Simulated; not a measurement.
# Mo2AlB2, PBEsol: a self-consistent calculation at fixed positions

Program: an electronic-structure code (development build), plane waves with its own PAW datasets. The cell is a crystal's, with a point defect. It was generated, and needn't be a real material.

## Input

Lengths are in Å, energies in eV and positions fractional. Keys for the starting density, mixing and convergence are left out.

```yaml
crystal:
  lattice:
    - [3.259743, 0.014571, -0.0647]
    - [1.59815, -6.941235, -0.086588]
    - [0.062484, -0.024061, -3.15996]
  atoms:
    - { symbol: Mo, position: [0.101544, 0.809351, 0.721334] }
    - { symbol: Mo, position: [0.969522, 0.178655, 0.22618] }
    - { symbol: Al, position: [0.672404, 0.600484, 0.268731] }
    - { symbol: B, position: [0.473753, 0.082198, 0.755699] }
    - { symbol: B, position: [0.572475, 0.91566, 0.213191] }
kpoints:
  mp_grid: { grid: [6, 3, 6], shift: [0.0, 0.5, 0.0] }
magnetization:
  spin_polarized: false
scf:
  occupations: { method: cold, width: 0.0641 }
  lower_state_search: "off"
hamiltonian:
  pseudopotentials: { kind: paw }
  xc: pbesol
basis:
  ecutwfc: 420
```

## Result

- Free energy: -10624.0639 eV per cell, -2124.8128 eV per atom (its zero depends on the PAW datasets)
- Energy extrapolated to zero smearing: -10624.0639 eV per cell
- Valence electrons: 37
- k-points at the start of the run: 56
- Spin: not polarised

Electrons near each atom are the smooth valence density's integral over a sphere (radii in Å: Mo 1.40, Al 1.40, B 1.15). The spheres may overlap, only waves up to 11 Å⁻¹ are summed, and the values aren't ionic charges.

| Atom | Electrons |
|---|---|
| Mo 1 | 12.85 |
| Mo 2 | 12.62 |
| Al 3 | 2.26 |
| B 4 | 2.98 |
| B 5 | 3.08 |

Long-wave Fourier components of the smooth valence density, as the integral over the cell of the density times exp(-iG·r), in electrons:

| h k l | d, Å | Re | Im |
|---|---|---|---|
| 0 1 0 | 6.948 | 12.5 | 1.70 |
| 0 2 0 | 3.474 | -10.1 | -1.65 |
| 1 0 0 | 3.178 | 11.4 | -2.44 |
| 1 1 0 | 3.165 | 8.80 | -2.36 |
| 0 0 1 | 3.158 | 0.05 | -0.52 |
| 0 1 1 | 2.892 | -11.3 | -2.35 |
| 0 1 -1 | 2.858 | 11.9 | -1.88 |
| 1 -1 0 | 2.677 | -1.09 | 0.10 |
| 1 2 0 | 2.653 | -5.64 | 0.95 |
| 0 2 1 | 2.355 | -6.50 | -1.80 |
| 0 2 -1 | 2.319 | 7.10 | -0.65 |
| 0 3 0 | 2.316 | -10.4 | -1.38 |
| 1 1 1 | 2.284 | -7.98 | 0.20 |
| 1 0 1 | 2.281 | 4.41 | -0.22 |

This state isn't known to be the ground state.
